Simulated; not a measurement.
# In2Sb2O4Cl2, PBEsol: a self-consistent calculation at fixed positions

Program: an electronic-structure code (development build), plane waves with its own PAW datasets. The cell is a known structure type with other elements put in, then strained and with its atoms displaced. It was generated, and needn't be a real material.

## Input

Lengths are in Å, energies in eV and positions fractional. Keys for the starting density, mixing and convergence are left out.

```yaml
crystal:
  lattice:
    - [5.527833, -0.005932, 0.008588]
    - [2.770398, -6.031743, -0.004784]
    - [-0.008351, -0.008078, -5.370975]
  atoms:
    - { symbol: In, position: [0.383265, 0.240203, 0.747466] }
    - { symbol: In, position: [0.638048, 0.746665, 0.237354] }
    - { symbol: Sb, position: [0.082838, 0.825093, 0.744375] }
    - { symbol: Sb, position: [0.937372, 0.138517, 0.249482] }
    - { symbol: O, position: [0.199932, 0.006398, 0.991819] }
    - { symbol: O, position: [0.784034, 0.008359, 0.472901] }
    - { symbol: O, position: [0.776197, 0.002591, 0.973575] }
    - { symbol: O, position: [0.255736, 0.978551, 0.489818] }
    - { symbol: Cl, position: [0.751617, 0.50319, 0.743774] }
    - { symbol: Cl, position: [0.240028, 0.496744, 0.253461] }
kpoints:
  mp_grid: { grid: [4, 3, 4], shift: [0.5, 0.0, 0.0] }
magnetization:
  spin_polarized: false
scf:
  occupations: { method: fermi_dirac, width: 0.0117 }
  lower_state_search: "off"
hamiltonian:
  pseudopotentials: { kind: paw }
  xc: pbesol
basis:
  ecutwfc: 420
```

## Result

- Free energy: -28232.1032 eV per cell, -2823.2103 eV per atom (its zero depends on the PAW datasets)
- Energy extrapolated to zero smearing: -28232.1023 eV per cell
- Valence electrons: 94
- k-points at the start of the run: 24
- Spin: not polarised

Electrons near each atom are the smooth valence density's integral over a sphere (radii in Å: In 1.40, Sb 1.40, O 0.95, Cl 1.28). The spheres may overlap, only waves up to 11 Å⁻¹ are summed, and the values aren't ionic charges.

| Atom | Electrons |
|---|---|
| In 1 | 11.18 |
| In 2 | 11.15 |
| Sb 3 | 13.24 |
| Sb 4 | 13.71 |
| O 5 | 5.73 |
| O 6 | 5.74 |
| O 7 | 5.68 |
| O 8 | 5.64 |
| Cl 9 | 6.12 |
| Cl 10 | 6.13 |

Long-wave Fourier components of the smooth valence density, as its integral over the cell times exp(-iG·r), in electrons:

| h k l | d, Å | Re | Im |
|---|---|---|---|
| 0 1 0 | 6.029 | 24.8 | 1.69 |
| 0 0 1 | 5.371 | -0.06 | -0.08 |
| 1 1 0 | 5.029 | 9.23 | 1.32 |
| 1 0 0 | 5.021 | 10.9 | -0.31 |
| 0 1 1 | 4.016 | 0.66 | -1.56 |
| 0 1 -1 | 4.004 | -0.29 | 1.15 |
| 1 0 -1 | 3.675 | -11.8 | 2.68 |
| 1 1 -1 | 3.674 | 13.2 | -0.39 |
| 1 1 1 | 3.668 | -13.6 | -0.52 |
| 1 0 1 | 3.660 | 13.4 | -0.60 |
| 1 2 0 | 3.254 | 16.7 | 0.23 |
| 1 -1 0 | 3.247 | 15.5 | -1.31 |
| 0 2 0 | 3.014 | 2.96 | -2.58 |
| 1 -1 -1 | 2.784 | -29.6 | 4.65 |

This state isn't known to be the ground state.
